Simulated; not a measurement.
# Ba2Cu3Br2O4Ag, a composed functional: a self-consistent calculation at fixed positions

Program: an electronic-structure code (development build), plane waves with its own PAW datasets. The cell is a crystal's, with a point defect. It was generated, and needn't be a real material.

## Input

Lengths are in Å, energies in eV and positions fractional. Keys for the starting density, mixing and convergence are left out.

```yaml
crystal:
  lattice:
    - [-0.02864, 6.069288, 0.118634]
    - [5.772313, -0.02864, -0.137417]
    - [3.052401, 2.864441, -7.556423]
  atoms:
    - { symbol: Ba, position: [0.363414, 0.324071, 0.292788] }
    - { symbol: Ba, position: [0.647017, 0.647468, 0.736724] }
    - { symbol: Cu, position: [0.507205, 0.027438, 0.001518] }
    - { symbol: Cu, position: [0.026415, 0.514113, 0.972022] }
    - { symbol: Cu, position: [0.998895, 0.97069, 0.010093] }
    - { symbol: Br, position: [0.75173, 0.266618, 0.489827] }
    - { symbol: Br, position: [0.25179, 0.706831, 0.514533] }
    - { symbol: O, position: [0.235731, 0.245077, 0.009329] }
    - { symbol: O, position: [0.248088, 0.752219, 0.982061] }
    - { symbol: O, position: [0.754074, 0.741134, 0.011905] }
    - { symbol: O, position: [0.756522, 0.2506, 0.001062] }
    - { symbol: Ag, position: [0.843128, 0.756388, 0.32336] }
kpoints:
  mp_grid: { grid: [3, 4, 3], shift: [0.0, 0.0, 0.5] }
magnetization:
  spin_polarized: false
scf:
  occupations: { method: fermi_dirac, width: 0.0981 }
  lower_state_search: "off"
hamiltonian:
  pseudopotentials: { kind: paw }
  xc: { exchange: { pbe: 0.69, rpbe: 0.31 }, correlation: pbe }
basis:
  ecutwfc: 420
```

## Result

- Free energy: -47223.3721 eV per cell, -3935.2810 eV per atom (its zero depends on the PAW datasets)
- Energy extrapolated to zero smearing: -47223.2887 eV per cell
- Valence electrons: 134
- k-points at the start of the run: 19
- Spin: not polarised

Electrons near each atom are the smooth valence density's integral over a sphere (radii in Å: Ba 1.40, Cu 1.40, Br 1.40, O 0.95, Ag 1.40). The spheres may overlap, only waves up to 11 Å⁻¹ are summed, and the values aren't ionic charges.

| Atom | Electrons |
|---|---|
| Ba 1 | 7.30 |
| Ba 2 | 7.32 |
| Cu 3 | 18.41 |
| Cu 4 | 18.61 |
| Cu 5 | 18.76 |
| Br 6 | 6.13 |
| Br 7 | 6.08 |
| O 8 | 5.54 |
| O 9 | 5.54 |
| O 10 | 5.53 |
| O 11 | 5.54 |
| Ag 12 | 17.97 |

Long-wave Fourier components of the smooth valence density, as its integral over the cell times exp(-iG·r), in electrons:

| h k l | d, Å | Re | Im |
|---|---|---|---|
| 0 0 1 | 7.536 | 54.3 | -13.7 |
| 1 0 0 | 5.706 | 18.5 | 12.3 |
| 1 0 1 | 5.551 | 19.2 | -13.1 |
| 0 1 1 | 5.474 | 21.8 | -10.5 |
| 0 1 0 | 5.303 | 8.25 | 17.4 |
| 1 -1 0 | 4.197 | -1.55 | -12.1 |
| 1 1 1 | 4.162 | -0.79 | 13.4 |
| 1 0 -1 | 3.947 | 8.69 | -1.17 |
| 0 1 2 | 3.881 | 10.5 | -15.5 |
| 1 0 2 | 3.796 | 9.98 | -0.60 |
| 0 0 2 | 3.768 | 56.5 | 15.8 |
| 1 -1 -1 | 3.767 | -6.52 | 15.0 |
| 0 1 -1 | 3.702 | 13.6 | 1.24 |
| 1 1 2 | 3.654 | -7.27 | -9.31 |

This state isn't known to be the ground state.
